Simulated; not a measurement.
# Tl6Se6As2, a composed functional: a self-consistent calculation at fixed positions

Program: an electronic-structure code (development build), plane waves with its own PAW datasets. The cell is a slab in vacuum. It was generated, and needn't be a real material.

## Input

Lengths are in Å, energies in eV and positions fractional. Keys for the starting density, mixing and convergence are left out.

```yaml
crystal:
  lattice:
    - [6.292051, 0.0, 0.0]
    - [-1.776295, 6.00568, 0.0]
    - [0.0, 0.0, 25.99891737]
  atoms:
    - { symbol: Tl, position: [0.106773, 0.458055, 0.3562749] }
    - { symbol: Tl, position: [0.678872, 0.06428, 0.57051428] }
    - { symbol: Tl, position: [0.890625, 0.911256, 0.4383162] }
    - { symbol: Tl, position: [0.531387, 0.498758, 0.64469044] }
    - { symbol: Tl, position: [0.476982, 0.093749, 0.3517323] }
    - { symbol: Tl, position: [0.066699, 0.646161, 0.56735147] }
    - { symbol: Se, position: [0.351547, 0.735595, 0.44820612] }
    - { symbol: Se, position: [0.938227, 0.305523, 0.66566529] }
    - { symbol: Se, position: [0.575388, 0.610511, 0.32693669] }
    - { symbol: Se, position: [0.155875, 0.174454, 0.53612836] }
    - { symbol: Se, position: [0.755548, 0.336043, 0.44942445] }
    - { symbol: Se, position: [0.353039, 0.939865, 0.66341083] }
    - { symbol: As, position: [0.383074, 0.381151, 0.46465134] }
    - { symbol: As, position: [0.979223, 0.997354, 0.67306331] }
kpoints:
  mp_grid: { grid: [3, 3, 1], shift: [0.0, 0.5, 0.0] }
magnetization:
  spin_polarized: false
scf:
  occupations: { method: fermi_dirac, width: 0.1303 }
  lower_state_search: "off"
hamiltonian:
  pseudopotentials: { kind: paw }
  xc: { exchange: rpbe, correlation: vwn5 }
efield:
  axis: 3
  dipole_correction: true
  amplitude: -0.174
basis:
  ecutwfc: 420
```

## Result

- Free energy: -112219.5446 eV per cell, -8015.6818 eV per atom (its zero depends on the PAW datasets)
- Energy extrapolated to zero smearing: -112219.3360 eV per cell
- Valence electrons: 204
- k-points at the start of the run: 5
- Spin: not polarised

Electrons near each atom are the smooth valence density's integral over a sphere (radii in Å: Tl 1.40, Se 1.40, As 1.40). The spheres may overlap, only waves up to 11 Å⁻¹ are summed, and the values aren't ionic charges.

| Atom | Electrons |
|---|---|
| Tl 1 | 11.20 |
| Tl 2 | 11.22 |
| Tl 3 | 11.20 |
| Tl 4 | 11.16 |
| Tl 5 | 11.16 |
| Tl 6 | 11.19 |
| Se 7 | 15.04 |
| Se 8 | 15.37 |
| Se 9 | 14.81 |
| Se 10 | 14.99 |
| Se 11 | 14.98 |
| Se 12 | 14.94 |
| As 13 | 14.04 |
| As 14 | 14.33 |

Long-wave Fourier components of the smooth valence density, as the integral over the cell of the density times exp(-iG·r), in electrons:

| h k l | d, Å | Re | Im |
|---|---|---|---|
| 0 0 1 | 25.999 | -150 | 12.4 |
| 0 0 2 | 12.999 | 35.6 | -6.74 |
| 0 0 3 | 8.666 | 40.8 | -15.2 |
| 0 0 4 | 6.500 | -32.2 | 33.9 |
| 1 0 0 | 6.034 | -4.24 | -9.74 |
| 0 1 0 | 6.006 | -0.88 | -17.4 |
| 1 0 1 | 5.878 | 5.33 | 35.7 |
| 1 0 -1 | 5.878 | -1.00 | -16.5 |
| 0 1 1 | 5.852 | 12.4 | 41.0 |
| 0 1 -1 | 5.852 | -8.12 | -10.7 |
| 1 0 2 | 5.473 | -0.69 | -36.1 |
| 1 0 -2 | 5.473 | 5.44 | 18.5 |
| 0 1 2 | 5.452 | -13.9 | -37.1 |
| 0 1 -2 | 5.452 | 6.03 | 17.1 |

This state isn't known to be the ground state.
